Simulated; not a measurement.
# Bi2Mo2I2, PBE: a self-consistent calculation at fixed positions

Program: an electronic-structure code (development build), plane waves with its own PAW datasets. The cell is a known structure type with other elements put in, at an estimated volume. It was generated, and needn't be a real material.

## Input

Lengths are in Å, energies in eV and positions fractional. Keys for the starting density, mixing and convergence are left out.

```yaml
crystal:
  lattice:
    - [4.080021, 0.0, 0.0]
    - [0.0, 4.080021, 0.0]
    - [0.0, 0.0, 9.352056]
  atoms:
    - { symbol: Bi, position: [0.25, 0.25, 0.13358] }
    - { symbol: Bi, position: [0.75, 0.75, 0.86642] }
    - { symbol: Mo, position: [0.25, 0.75, 0.0] }
    - { symbol: Mo, position: [0.75, 0.25, 0.0] }
    - { symbol: I, position: [0.25, 0.25, 0.66586] }
    - { symbol: I, position: [0.75, 0.75, 0.33414] }
kpoints:
  mp_grid: { grid: [5, 5, 2], shift: [0.0, 0.0, 0.0] }
magnetization:
  spin_polarized: false
scf:
  occupations: { method: fermi_dirac }
  lower_state_search: "off"
hamiltonian:
  pseudopotentials: { kind: paw }
  xc: pbe
basis:
  ecutwfc: 420
```

## Result

- Free energy: -49718.3319 eV per cell, -8286.3887 eV per atom (its zero depends on the PAW datasets)
- Energy extrapolated to zero smearing: -49718.2293 eV per cell
- Valence electrons: 92
- k-points at the start of the run: 12
- Spin: not polarised

Electrons near each atom are the smooth valence density's integral over a sphere (radii in Å: Bi 1.40, Mo 1.40, I 1.40). The spheres may overlap, only waves up to 11 Å⁻¹ are summed, and the values aren't ionic charges.

| Atom | Electrons |
|---|---|
| Bi 1 | 13.70 |
| Bi 2 | 13.70 |
| Mo 3 | 13.62 |
| Mo 4 | 13.62 |
| I 5 | 15.03 |
| I 6 | 15.03 |

Long-wave Fourier components of the smooth valence density, as its integral over the cell times exp(-iG·r), in electrons:

| h k l | d, Å | Re | Im |
|---|---|---|---|
| 0 0 1 | 9.352 | 28.5 | 0.00 |
| 0 0 2 | 4.676 | 6.17 | 0.00 |
| 0 1 1 | 3.740 | 6.28 | 0.00 |
| 0 1 -1 | 3.740 | -6.28 | 0.00 |
| 1 0 1 | 3.740 | 6.28 | 0.00 |
| 1 0 -1 | 3.740 | -6.28 | 0.00 |
| 0 0 3 | 3.117 | 23.9 | 0.00 |
| 0 1 2 | 3.074 | -34.1 | 0.00 |
| 0 1 -2 | 3.074 | 34.1 | 0.00 |
| 1 0 2 | 3.074 | -34.1 | 0.00 |
| 1 0 -2 | 3.074 | 34.1 | 0.00 |
| 1 1 0 | 2.885 | -19.6 | 0.00 |
| 1 -1 0 | 2.885 | 19.6 | 0.00 |
| 1 1 1 | 2.757 | 14.0 | 0.00 |

This state isn't known to be the ground state.
